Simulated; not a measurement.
# LiBa2OsO6, PBE: a self-consistent calculation at fixed positions

Program: an electronic-structure code (development build), plane waves with its own PAW datasets. The cell is strained, with displaced atoms. It was generated, and needn't be a real material.

## Input

Lengths are in Å, energies in eV and positions fractional. Keys for the starting density, mixing and convergence are left out.

```yaml
crystal:
  lattice:
    - [-0.015191, 4.078735, 4.066462]
    - [4.049418, -0.002518, 4.053789]
    - [4.054521, 4.071166, -0.007622]
  atoms:
    - { symbol: Li, position: [0.489212, 0.517297, 0.491852] }
    - { symbol: Ba, position: [0.277831, 0.229965, 0.264182] }
    - { symbol: Ba, position: [0.768104, 0.735984, 0.762946] }
    - { symbol: Os, position: [0.000529, 0.031163, 0.98699] }
    - { symbol: O, position: [0.757269, 0.230158, 0.26331] }
    - { symbol: O, position: [0.237896, 0.773149, 0.222986] }
    - { symbol: O, position: [0.201653, 0.789482, 0.743676] }
    - { symbol: O, position: [0.766268, 0.260516, 0.757735] }
    - { symbol: O, position: [0.243652, 0.258726, 0.762417] }
    - { symbol: O, position: [0.782584, 0.764963, 0.242057] }
kpoints:
  mp_grid: { grid: [4, 4, 4], shift: [0.0, 0.5, 0.5] }
magnetization:
  spin_polarized: false
scf:
  occupations: { method: fermi_dirac }
  lower_state_search: "off"
hamiltonian:
  pseudopotentials: { kind: paw }
  xc: pbe
basis:
  ecutwfc: 420
```

## Result

- Free energy: -26898.2067 eV per cell, -2689.8207 eV per atom (its zero depends on the PAW datasets)
- Energy extrapolated to zero smearing: -26898.1236 eV per cell
- Valence electrons: 75
- k-points at the start of the run: 32
- Spin: not polarised

Electrons near each atom are the smooth valence density's integral over a sphere (radii in Å: Li 1.40, Ba 1.40, Os 1.40, O 0.95). The spheres may overlap, only waves up to 11 Å⁻¹ are summed, and the values aren't ionic charges.

| Atom | Electrons |
|---|---|
| Li 1 | 3.17 |
| Ba 2 | 7.40 |
| Ba 3 | 7.41 |
| Os 4 | 15.68 |
| O 5 | 5.65 |
| O 6 | 5.66 |
| O 7 | 5.65 |
| O 8 | 5.67 |
| O 9 | 5.67 |
| O 10 | 5.64 |

Long-wave Fourier components of the smooth valence density, as its integral over the cell times exp(-iG·r), in electrons:

| h k l | d, Å | Re | Im |
|---|---|---|---|
| 1 0 0 | 4.709 | 13.6 | -0.01 |
| 0 0 1 | 4.698 | 10.9 | 0.90 |
| 0 1 0 | 4.690 | 12.4 | -2.17 |
| 1 1 1 | 4.686 | 11.9 | -1.70 |
| 1 0 1 | 4.076 | 13.1 | 3.18 |
| 1 1 0 | 4.064 | 12.9 | -0.82 |
| 0 1 1 | 4.059 | 12.9 | -2.15 |
| 1 -1 0 | 2.880 | 8.23 | -2.08 |
| 2 1 1 | 2.880 | 7.94 | 1.71 |
| 1 0 -1 | 2.879 | 8.08 | -2.43 |
| 0 1 -1 | 2.876 | 7.35 | 0.23 |
| 1 1 2 | 2.873 | 7.90 | -3.33 |
| 1 2 1 | 2.865 | 7.53 | -2.02 |
| 2 0 1 | 2.460 | 7.74 | 0.56 |

This state isn't known to be the ground state.
